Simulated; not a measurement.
# O4K4Ag4, PBE: a self-consistent calculation at fixed positions

Program: an electronic-structure code (development build), plane waves with its own PAW datasets. The cell matches entry 1509421 of the Crystallography Open Database, at 1.015 times its volume per atom.

## Input

Lengths are in Å, energies in eV and positions fractional. Keys for the starting density, mixing and convergence are left out.

```yaml
crystal:
  lattice:
    - [0.0, 0.0, 5.484923]
    - [4.986979, -4.986979, 2.742461]
    - [4.986979, 4.986979, -2.742461]
  atoms:
    - { symbol: O, position: [0.0, 0.2944, 0.2944] }
    - { symbol: O, position: [0.2944, 0.7056, 0.2944] }
    - { symbol: O, position: [0.0, 0.7056, 0.7056] }
    - { symbol: O, position: [0.7056, 0.2944, 0.7056] }
    - { symbol: K, position: [0.5, 0.6772, 0.6772] }
    - { symbol: K, position: [0.1772, 0.3228, 0.6772] }
    - { symbol: K, position: [0.5, 0.3228, 0.3228] }
    - { symbol: K, position: [0.8228, 0.6772, 0.3228] }
    - { symbol: Ag, position: [0.1478, 0.0, 0.2956] }
    - { symbol: Ag, position: [0.1478, 0.7044, 0.0] }
    - { symbol: Ag, position: [0.8522, 1.0, 0.7044] }
    - { symbol: Ag, position: [0.8522, 0.2956, 0.0] }
kpoints:
  mp_grid: { grid: [4, 3, 3], shift: [0.5, 0.5, 0.5] }
magnetization:
  spin_polarized: false
scf:
  occupations: { method: fermi_dirac }
  lower_state_search: "off"
hamiltonian:
  pseudopotentials: { kind: paw }
  xc: pbe
basis:
  ecutwfc: 420
```

## Result

- Free energy: -38782.9175 eV per cell, -3231.9098 eV per atom (its zero depends on the PAW datasets)
- Energy extrapolated to zero smearing: -38782.9174 eV per cell
- Valence electrons: 136
- k-points at the start of the run: 12
- Spin: not polarised

Electrons near each atom are the smooth valence density's integral over a sphere (radii in Å: O 0.95, K 1.40, Ag 1.40). The spheres may overlap, only waves up to 11 Å⁻¹ are summed, and the values aren't ionic charges.

| Atom | Electrons |
|---|---|
| O 1 | 5.58 |
| O 2 | 5.58 |
| O 3 | 5.58 |
| O 4 | 5.58 |
| K 5 | 7.87 |
| K 6 | 7.87 |
| K 7 | 7.87 |
| K 8 | 7.87 |
| Ag 9 | 18.16 |
| Ag 10 | 18.16 |
| Ag 11 | 18.16 |
| Ag 12 | 18.16 |

Long-wave Fourier components of the smooth valence density, as the integral over the cell of the density times exp(-iG·r), in electrons:

| h k l | d, Å | Re | Im |
|---|---|---|---|
| 0 0 1 | 7.053 | 4.73 | 0.00 |
| 0 1 0 | 7.053 | 4.73 | 0.00 |
| 0 1 1 | 4.987 | -11.2 | 0.00 |
| 0 1 -1 | 4.987 | -11.2 | 0.00 |
| 1 0 -1 | 4.806 | 38.7 | 0.00 |
| 1 1 -1 | 4.806 | 38.7 | 0.00 |
| 1 0 0 | 4.806 | 38.7 | 0.00 |
| 1 1 0 | 4.806 | 38.7 | 0.00 |
| 0 0 2 | 3.526 | -26.4 | 0.00 |
| 0 2 0 | 3.526 | -26.4 | 0.00 |
| 1 0 -2 | 3.461 | -8.37 | 0.00 |
| 1 1 1 | 3.461 | -8.37 | 0.00 |
| 1 1 -2 | 3.461 | -8.37 | 0.00 |
| 1 2 -1 | 3.461 | -8.37 | 0.00 |

This state isn't known to be the ground state.
